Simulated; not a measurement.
# Ru4B4Ce2, a composed functional: a self-consistent calculation at fixed positions

Program: an electronic-structure code (development build), plane waves with its own PAW datasets. The cell is a known structure type with other elements put in, at an estimated volume. It was generated, and needn't be a real material.

## Input

Lengths are in Å, energies in eV and positions fractional. Keys for the starting density, mixing and convergence are left out.

```yaml
crystal:
  lattice:
    - [0.0, 4.618242, 2.96377]
    - [0.0, -4.618242, 2.96377]
    - [5.241624, 0.0, -2.96377]
  atoms:
    - { symbol: Ru, position: [0.74566, 0.49566, 0.99132] }
    - { symbol: Ru, position: [0.00434, 0.75434, 0.50868] }
    - { symbol: Ru, position: [0.25434, 0.50434, 0.00868] }
    - { symbol: Ru, position: [0.99566, 0.24566, 0.49132] }
    - { symbol: B, position: [0.697, 0.803, 0.25] }
    - { symbol: B, position: [0.053, 0.447, 0.25] }
    - { symbol: B, position: [0.303, 0.197, 0.75] }
    - { symbol: B, position: [0.947, 0.553, 0.75] }
    - { symbol: Ce, position: [0.375, 0.125, 0.25] }
    - { symbol: Ce, position: [0.625, 0.875, 0.75] }
kpoints:
  mp_grid: { grid: [4, 4, 4], shift: [0.0, 0.0, 0.0] }
magnetization:
  spin_polarized: false
scf:
  occupations: { method: cold, width: 0.0229 }
  lower_state_search: standard
hamiltonian:
  pseudopotentials: { kind: paw }
  xc: { exchange: r2scan, correlation: pbe }
basis:
  ecutwfc: 500
```

## Result

- Free energy: -37369.8482 eV per cell, -3736.9848 eV per atom (its zero depends on the PAW datasets)
- Energy extrapolated to zero smearing: -37369.8483 eV per cell
- Valence electrons: 100
- k-points at the start of the run: 18
- Spin: not polarised

Electrons near each atom are the smooth valence density's integral over a sphere (radii in Å: Ru 1.40, B 1.15, Ce 1.40). The spheres may overlap, only waves up to 11 Å⁻¹ are summed, and the values aren't ionic charges.

| Atom | Electrons |
|---|---|
| Ru 1 | 15.76 |
| Ru 2 | 15.76 |
| Ru 3 | 15.76 |
| Ru 4 | 15.76 |
| B 5 | 3.23 |
| B 6 | 3.23 |
| B 7 | 3.23 |
| B 8 | 3.23 |
| Ce 9 | 9.29 |
| Ce 10 | 9.29 |

Long-wave Fourier components of the smooth valence density, as its integral over the cell times exp(-iG·r), in electrons:

| h k l | d, Å | Re | Im |
|---|---|---|---|
| 0 1 0 | 4.505 | -16.7 | 0.00 |
| 0 1 -1 | 4.505 | -16.7 | 0.00 |
| 1 0 0 | 4.505 | 16.7 | 0.00 |
| 1 0 -1 | 4.505 | -16.7 | 0.00 |
| 1 -1 1 | 3.465 | -4.44 | 0.00 |
| 1 -1 -1 | 3.465 | 4.44 | 0.00 |
| 0 1 1 | 2.862 | -24.3 | 0.00 |
| 0 1 -2 | 2.862 | -24.3 | 0.00 |
| 1 0 1 | 2.862 | -24.3 | 0.00 |
| 1 0 -2 | 2.862 | 24.3 | 0.00 |
| 1 -2 0 | 2.644 | -8.47 | 0.00 |
| 1 -2 1 | 2.644 | 8.47 | 0.00 |
| 2 -1 0 | 2.644 | 8.47 | 0.00 |
| 2 -1 -1 | 2.644 | 8.47 | 0.00 |

This state isn't known to be the ground state.
